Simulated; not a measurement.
# PtIr, a composed functional: a self-consistent calculation at fixed positions

Program: an electronic-structure code (development build), plane waves with its own PAW datasets. The cell is a known structure type with other elements put in, at an estimated volume. It was generated, and needn't be a real material.

## Input

Lengths are in Å, energies in eV and positions fractional. Keys for the starting density, mixing and convergence are left out.

```yaml
crystal:
  lattice:
    - [0.0, 2.29791779, 2.29791779]
    - [2.29791779, 0.0, 2.29791779]
    - [2.29791779, 2.29791779, 0.0]
  atoms:
    - { symbol: Pt, position: [0.0, 0.0, 0.0] }
    - { symbol: Ir, position: [0.5, 0.5, 0.5] }
kpoints:
  mp_grid: { grid: [7, 7, 7], shift: [0.0, 0.0, 0.0] }
magnetization:
  spin_polarized: false
scf:
  occupations: { method: gaussian, width: 0.0919 }
  lower_state_search: "off"
hamiltonian:
  pseudopotentials: { kind: paw }
  xc: { exchange: pbe, correlation: pbe }
basis:
  ecutwfc: 420
```

## Result

- Free energy: -24451.9544 eV per cell, -12225.9772 eV per atom (its zero depends on the PAW datasets)
- Energy extrapolated to zero smearing: -24451.9491 eV per cell
- Valence electrons: 35
- k-points at the start of the run: 20
- Spin: not polarised

Electrons near each atom are the smooth valence density's integral over a sphere (radii in Å: Pt 1.40, Ir 1.40). The spheres may overlap, only waves up to 11 Å⁻¹ are summed, and the values aren't ionic charges.

| Atom | Electrons |
|---|---|
| Pt 1 | 18.57 |
| Ir 2 | 17.49 |

Long-wave Fourier components of the smooth valence density, as its integral over the cell times exp(-iG·r), in electrons:

| h k l | d, Å | Re | Im |
|---|---|---|---|
| 0 0 1 | 2.653 | 0.81 | 0.00 |
| 0 1 0 | 2.653 | 0.81 | 0.00 |
| 1 0 0 | 2.653 | 0.81 | 0.00 |
| 1 1 1 | 2.653 | 0.81 | 0.00 |
| 0 1 1 | 2.298 | 15.2 | 0.00 |
| 1 0 1 | 2.298 | 15.2 | 0.00 |
| 1 1 0 | 2.298 | 15.2 | 0.00 |
| 0 1 -1 | 1.625 | 7.76 | 0.00 |
| 1 0 -1 | 1.625 | 7.76 | 0.00 |
| 1 1 2 | 1.625 | 7.76 | 0.00 |
| 1 2 1 | 1.625 | 7.76 | 0.00 |
| 1 -1 0 | 1.625 | 7.76 | 0.00 |
| 2 1 1 | 1.625 | 7.76 | 0.00 |
| 0 1 2 | 1.386 | 0.38 | 0.00 |

This state isn't known to be the ground state.
